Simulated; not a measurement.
# CsMnMo2N8, a composed functional: a self-consistent calculation at fixed positions

Program: an electronic-structure code (development build), plane waves with its own PAW datasets. The cell is a known structure type with other elements put in, at an estimated volume. It was generated, and needn't be a real material.

## Input

Lengths are in Å, energies in eV and positions fractional. Keys for the starting density, mixing and convergence are left out.

```yaml
crystal:
  lattice:
    - [5.67784227, 0.0, 0.0]
    - [-2.83892164, 4.91715932, 0.0]
    - [0.0, 0.0, 8.22064909]
  atoms:
    - { symbol: Cs, position: [0.0, 0.0, 0.0] }
    - { symbol: Mn, position: [0.0, 0.0, 0.5] }
    - { symbol: Mo, position: [0.33333, 0.66667, 0.70401] }
    - { symbol: Mo, position: [0.66667, 0.33333, 0.29599] }
    - { symbol: "N", position: [0.33333, 0.66667, 0.9182] }
    - { symbol: "N", position: [0.66667, 0.33333, 0.0818] }
    - { symbol: "N", position: [0.1585, 0.317, 0.6377] }
    - { symbol: "N", position: [0.683, 0.8415, 0.6377] }
    - { symbol: "N", position: [0.1585, 0.8415, 0.6377] }
    - { symbol: "N", position: [0.317, 0.1585, 0.3623] }
    - { symbol: "N", position: [0.8415, 0.683, 0.3623] }
    - { symbol: "N", position: [0.8415, 0.1585, 0.3623] }
kpoints:
  mp_grid: { grid: [4, 4, 3], shift: [0.0, 0.0, 0.5] }
magnetization:
  spin_polarized: false
scf:
  occupations: { method: fermi_dirac }
  lower_state_search: "off"
hamiltonian:
  pseudopotentials: { kind: paw }
  xc:
    exchange: { pbe: { weight: 1.0, kappa: 0.67, mu: 0.27 } }
    correlation: pbe
basis:
  ecutwfc: 420
```

## Result

- Free energy: -22677.7388 eV per cell, -1889.8116 eV per atom (its zero depends on the PAW datasets)
- Energy extrapolated to zero smearing: -22677.5572 eV per cell
- Valence electrons: 92
- k-points at the start of the run: 9
- Spin: not polarised

Electrons near each atom are the smooth valence density's integral over a sphere (radii in Å: Cs 1.40, Mn 1.40, Mo 1.40, N 1.02). The spheres may overlap, only waves up to 11 Å⁻¹ are summed, and the values aren't ionic charges.

| Atom | Electrons |
|---|---|
| Cs 1 | 6.69 |
| Mn 2 | 15.78 |
| Mo 3 | 14.37 |
| Mo 4 | 14.37 |
| N 5 | 4.73 |
| N 6 | 4.73 |
| N 7 | 4.82 |
| N 8 | 4.82 |
| N 9 | 4.82 |
| N 10 | 4.82 |
| N 11 | 4.82 |
| N 12 | 4.82 |

Long-wave Fourier components of the smooth valence density, as its integral over the cell times exp(-iG·r), in electrons:

| h k l | d, Å | Re | Im |
|---|---|---|---|
| 0 0 1 | 8.221 | -23.9 | 0.00 |
| 0 1 0 | 4.917 | 9.13 | 0.00 |
| 1 0 0 | 4.917 | 9.13 | 0.00 |
| 1 -1 0 | 4.917 | 9.13 | 0.00 |
| 0 1 1 | 4.220 | -36.3 | 0.00 |
| 0 1 -1 | 4.220 | 13.3 | 0.00 |
| 1 0 1 | 4.220 | 13.3 | 0.00 |
| 1 0 -1 | 4.220 | -36.3 | 0.00 |
| 1 -1 1 | 4.220 | -36.3 | 0.00 |
| 1 -1 -1 | 4.220 | 13.3 | 0.00 |
| 0 0 2 | 4.110 | 0.76 | 0.00 |
| 0 1 2 | 3.154 | 25.6 | 0.00 |
| 0 1 -2 | 3.154 | 10.3 | 0.00 |
| 1 0 2 | 3.154 | 10.3 | 0.00 |

This state isn't known to be the ground state.
